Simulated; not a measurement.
# B8Mo2Th2, a composed functional: a self-consistent calculation at fixed positions

Program: an electronic-structure code (development build), plane waves with its own PAW datasets. The cell matches entry 1511487 of the Crystallography Open Database, at 0.966 times its volume per atom.

## Input

Lengths are in Å, energies in eV and positions fractional. Keys for the starting density, mixing and convergence are left out.

```yaml
crystal:
  lattice:
    - [3.69775792, 4.7738198, 0.0]
    - [3.69775792, -4.7738198, 0.0]
    - [0.0, 0.0, -3.7279094]
  atoms:
    - { symbol: B, position: [0.379, 0.379, 0.5] }
    - { symbol: B, position: [0.621, 0.621, 0.5] }
    - { symbol: Mo, position: [0.1708, 0.1708, 0.0] }
    - { symbol: Mo, position: [0.8292, 0.8292, 0.0] }
    - { symbol: B, position: [0.093, 0.907, 0.5] }
    - { symbol: B, position: [0.907, 0.093, 0.5] }
    - { symbol: B, position: [0.389, 0.079, 0.5] }
    - { symbol: B, position: [0.611, 0.921, 0.5] }
    - { symbol: B, position: [0.079, 0.389, 0.5] }
    - { symbol: B, position: [0.921, 0.611, 0.5] }
    - { symbol: Th, position: [0.3021, 0.6979, 0.0] }
    - { symbol: Th, position: [0.6979, 0.3021, 0.0] }
kpoints:
  mp_grid: { grid: [3, 3, 5], shift: [0.5, 0.5, 0.5] }
magnetization:
  spin_polarized: false
scf:
  occupations: { method: fermi_dirac }
  lower_state_search: "off"
hamiltonian:
  pseudopotentials: { kind: paw }
  xc: { exchange: { b88: 0.66, slater: 0.34 }, correlation: pbe }
basis:
  ecutwfc: 420
```

## Result

- Free energy: -37270.6571 eV per cell, -3105.8881 eV per atom (its zero depends on the PAW datasets)
- Energy extrapolated to zero smearing: -37270.5712 eV per cell
- Valence electrons: 76
- k-points at the start of the run: 12
- Spin: not polarised

Electrons near each atom are the smooth valence density's integral over a sphere (radii in Å: B 1.15, Mo 1.40, Th 1.40). The spheres may overlap, only waves up to 11 Å⁻¹ are summed, and the values aren't ionic charges.

| Atom | Electrons |
|---|---|
| B 1 | 3.23 |
| B 2 | 3.23 |
| Mo 3 | 13.09 |
| Mo 4 | 13.09 |
| B 5 | 3.31 |
| B 6 | 3.31 |
| B 7 | 3.17 |
| B 8 | 3.17 |
| B 9 | 3.17 |
| B 10 | 3.17 |
| Th 11 | 8.80 |
| Th 12 | 8.80 |

Long-wave Fourier components of the smooth valence density, as its integral over the cell times exp(-iG·r), in electrons:

| h k l | d, Å | Re | Im |
|---|---|---|---|
| 0 1 0 | 5.847 | 6.72 | 0.00 |
| 1 0 0 | 5.847 | 6.72 | 0.00 |
| 1 -1 0 | 4.774 | 12.8 | 0.00 |
| 0 0 1 | 3.728 | 15.4 | 0.00 |
| 1 1 0 | 3.698 | -2.32 | 0.00 |
| 0 1 1 | 3.143 | 4.38 | 0.00 |
| 0 1 -1 | 3.143 | 4.38 | 0.00 |
| 1 0 1 | 3.143 | 4.38 | 0.00 |
| 1 0 -1 | 3.143 | 4.38 | 0.00 |
| 1 -1 1 | 2.938 | 7.48 | 0.00 |
| 1 -1 -1 | 2.938 | 7.48 | 0.00 |
| 1 -2 0 | 2.923 | 10.2 | 0.00 |
| 2 -1 0 | 2.923 | 10.2 | 0.00 |
| 0 2 0 | 2.923 | -10.7 | 0.00 |

This state isn't known to be the ground state.
